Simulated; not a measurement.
# Mn4As6, r2SCAN: a self-consistent calculation at fixed positions

Program: an electronic-structure code (development build), plane waves with its own PAW datasets. The cell is a known structure type with other elements put in, at an estimated volume. It was generated, and needn't be a real material.

## Input

Lengths are in Å, energies in eV and positions fractional. Keys for the starting density, mixing and convergence are left out.

```yaml
crystal:
  lattice:
    - [6.075673, 0.0, 0.0]
    - [0.0, 3.208344, 0.0]
    - [-1.993761, 0.0, 8.375422]
  atoms:
    - { symbol: Mn, position: [0.1138, 0.25, 0.6369] }
    - { symbol: Mn, position: [0.8862, 0.75, 0.3631] }
    - { symbol: As, position: [0.9733, 0.25, 0.1564] }
    - { symbol: As, position: [0.0267, 0.75, 0.8436] }
    - { symbol: As, position: [0.7279, 0.25, 0.5144] }
    - { symbol: As, position: [0.2721, 0.75, 0.4856] }
    - { symbol: Mn, position: [0.3147, 0.25, 0.0036] }
    - { symbol: Mn, position: [0.6853, 0.75, 0.9964] }
    - { symbol: As, position: [0.5211, 0.25, 0.7967] }
    - { symbol: As, position: [0.4789, 0.75, 0.2033] }
kpoints:
  mp_grid: { grid: [3, 6, 2], shift: [0.0, 0.0, 0.0] }
magnetization:
  spin_polarized: false
scf:
  occupations: { method: fermi_dirac, width: 0.0775 }
  lower_state_search: "off"
hamiltonian:
  pseudopotentials: { kind: paw }
  xc: r2scan
basis:
  ecutwfc: 500
```

## Result

- Free energy: -44801.6548 eV per cell, -4480.1655 eV per atom (its zero depends on the PAW datasets)
- Energy extrapolated to zero smearing: -44801.5545 eV per cell
- Valence electrons: 150
- k-points at the start of the run: 16
- Spin: not polarised

Electrons near each atom are the smooth valence density's integral over a sphere (radii in Å: Mn 1.40, As 1.40). The spheres may overlap, only waves up to 11 Å⁻¹ are summed, and the values aren't ionic charges.

| Atom | Electrons |
|---|---|
| Mn 1 | 14.83 |
| Mn 2 | 14.83 |
| As 3 | 14.09 |
| As 4 | 14.09 |
| As 5 | 14.18 |
| As 6 | 14.18 |
| Mn 7 | 14.79 |
| Mn 8 | 14.79 |
| As 9 | 14.21 |
| As 10 | 14.21 |

Long-wave Fourier components of the smooth valence density, as its integral over the cell times exp(-iG·r), in electrons:

| h k l | d, Å | Re | Im |
|---|---|---|---|
| 0 0 1 | 8.375 | 5.57 | 0.00 |
| 1 0 0 | 5.910 | 5.85 | 0.00 |
| 1 0 -1 | 5.462 | -23.8 | 0.00 |
| 1 0 1 | 4.375 | -2.52 | 0.00 |
| 0 0 2 | 4.188 | 15.3 | 0.00 |
| 1 0 -2 | 3.865 | 5.54 | 0.00 |
| 1 0 2 | 3.095 | -13.8 | 0.00 |
| 2 0 -1 | 3.014 | -7.75 | 0.00 |
| 0 1 1 | 2.996 | 19.7 | 0.00 |
| 0 1 -1 | 2.996 | -19.7 | 0.00 |
| 2 0 0 | 2.955 | 7.57 | 0.00 |
| 1 1 0 | 2.820 | -6.71 | 0.00 |
| 1 -1 0 | 2.820 | 6.71 | 0.00 |
| 0 0 3 | 2.792 | -15.3 | 0.00 |

This state isn't known to be the ground state.
